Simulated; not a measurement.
# Ag6Sb2, a composed functional: a self-consistent calculation at fixed positions

Program: an electronic-structure code (development build), plane waves with its own PAW datasets. The cell is a known structure type with other elements put in, at an estimated volume, with no exact symmetry. It was generated, and needn't be a real material.

## Input

Lengths are in Å, energies in eV and positions fractional. Keys for the starting density, mixing and convergence are left out.

```yaml
crystal:
  lattice:
    - [6.07955366, 0.03693839, -0.02143061]
    - [0.02990902, 4.8977795, -0.01029022]
    - [-0.01874735, -0.0111181, 5.292169]
  atoms:
    - { symbol: Ag, position: [0.258633, 0.005662, 0.836962] }
    - { symbol: Ag, position: [0.757686, 0.000243, 0.841913] }
    - { symbol: Ag, position: [0.755008, 0.493203, 0.171249] }
    - { symbol: Ag, position: [0.249778, 0.50763, 0.155993] }
    - { symbol: Sb, position: [0.991891, 0.017279, 0.321605] }
    - { symbol: Sb, position: [0.49875, 0.492432, 0.663887] }
    - { symbol: Ag, position: [0.998913, 0.497807, 0.674537] }
    - { symbol: Ag, position: [0.500563, 0.003877, 0.322787] }
kpoints:
  mp_grid: { grid: [3, 4, 4], shift: [0.0, 0.0, 0.0] }
magnetization:
  spin_polarized: false
scf:
  occupations: { method: methfessel_paxton, width: 0.1604 }
  lower_state_search: "off"
hamiltonian:
  pseudopotentials: { kind: paw }
  xc: { exchange: b88, correlation: lyp }
basis:
  ecutwfc: 420
```

## Result

- Free energy: -58635.8675 eV per cell, -7329.4834 eV per atom (its zero depends on the PAW datasets)
- Energy extrapolated to zero smearing: -58635.8665 eV per cell
- Valence electrons: 144
- k-points at the start of the run: 26
- Spin: not polarised

Electrons near each atom are the smooth valence density's integral over a sphere (radii in Å: Ag 1.40, Sb 1.40). The spheres may overlap, only waves up to 11 Å⁻¹ are summed, and the values aren't ionic charges.

| Atom | Electrons |
|---|---|
| Ag 1 | 18.05 |
| Ag 2 | 18.06 |
| Ag 3 | 18.07 |
| Ag 4 | 18.05 |
| Sb 5 | 13.12 |
| Sb 6 | 13.11 |
| Ag 7 | 18.05 |
| Ag 8 | 18.05 |

Long-wave Fourier components of the smooth valence density, as its integral over the cell times exp(-iG·r), in electrons:

| h k l | d, Å | Re | Im |
|---|---|---|---|
| 1 0 0 | 6.079 | 0.44 | 0.72 |
| 0 0 1 | 5.292 | 8.06 | -0.96 |
| 0 1 0 | 4.897 | -0.04 | -2.99 |
| 1 0 -1 | 4.005 | -0.64 | -8.22 |
| 1 0 1 | 3.978 | 2.35 | 6.01 |
| 1 1 0 | 3.837 | -7.89 | 0.11 |
| 1 -1 0 | 3.791 | -9.64 | 1.05 |
| 0 1 -1 | 3.602 | 1.78 | -4.28 |
| 0 1 1 | 3.587 | 1.30 | 5.84 |
| 1 1 -1 | 3.118 | 3.91 | 2.74 |
| 1 1 1 | 3.095 | 2.29 | -0.03 |
| 1 -1 -1 | 3.084 | 1.48 | -0.43 |
| 1 -1 1 | 3.080 | 3.26 | 2.51 |
| 2 0 0 | 3.040 | -7.45 | 4.52 |

This state isn't known to be the ground state.
